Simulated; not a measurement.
# EuN, r2SCAN: a self-consistent calculation at fixed positions

Program: an electronic-structure code (development build), plane waves with its own PAW datasets. The cell is disordered. It was generated, and needn't be a real material.

## Input

Lengths are in Å, energies in eV and positions fractional. Keys for the starting density, mixing and convergence are left out.

```yaml
crystal:
  lattice:
    - [3.489736, 0.046721, -0.304479]
    - [-0.117487, 3.033956, 0.474576]
    - [-0.722756, 0.504795, 3.530248]
  atoms:
    - { symbol: Eu, position: [0.167233, 0.694468, 0.961768] }
    - { symbol: "N", position: [0.752456, 0.17205, 0.317023] }
kpoints:
  mp_grid: { grid: [5, 6, 5], shift: [0.0, 0.5, 0.5] }
magnetization:
  spin_polarized: false
scf:
  occupations: { method: gaussian, width: 0.0424 }
hamiltonian:
  pseudopotentials: { kind: paw }
  xc: r2scan
basis:
  ecutwfc: 500
```

## Result

- Free energy: -9159.4289 eV per cell, -4579.7144 eV per atom (its zero depends on the PAW datasets)
- Energy extrapolated to zero smearing: -9159.4289 eV per cell
- Valence electrons: 22
- k-points at the start of the run: 75
- Spin: not polarised

Electrons near each atom are the smooth valence density's integral over a sphere (radii in Å: Eu 1.40, N 1.02). The spheres may overlap, only waves up to 11 Å⁻¹ are summed, and the values aren't ionic charges.

| Atom | Electrons |
|---|---|
| Eu 1 | 14.74 |
| N 2 | 4.69 |

Long-wave Fourier components of the smooth valence density, as its integral over the cell times exp(-iG·r), in electrons:

| h k l | d, Å | Re | Im |
|---|---|---|---|
| 1 0 0 | 3.359 | 5.29 | -5.24 |
| 0 0 1 | 3.337 | 8.61 | -1.04 |
| 0 1 0 | 2.933 | -1.55 | 5.75 |
| 1 0 -1 | 2.793 | -0.54 | -9.93 |
| 0 1 1 | 2.621 | -7.76 | 6.79 |
| 1 -1 -1 | 2.272 | -7.30 | -1.97 |
| 1 1 0 | 2.264 | 6.78 | 6.47 |
| 1 -1 0 | 2.159 | -8.46 | -0.11 |
| 1 0 1 | 2.091 | 6.25 | -5.49 |
| 0 1 -1 | 1.937 | 0.50 | 6.93 |
| 1 1 1 | 1.908 | 2.53 | 3.09 |
| 1 1 -1 | 1.841 | 2.89 | 3.99 |
| 2 0 -1 | 1.706 | -2.54 | -4.34 |
| 1 0 -2 | 1.697 | 1.12 | -5.20 |

This state isn't known to be the ground state.
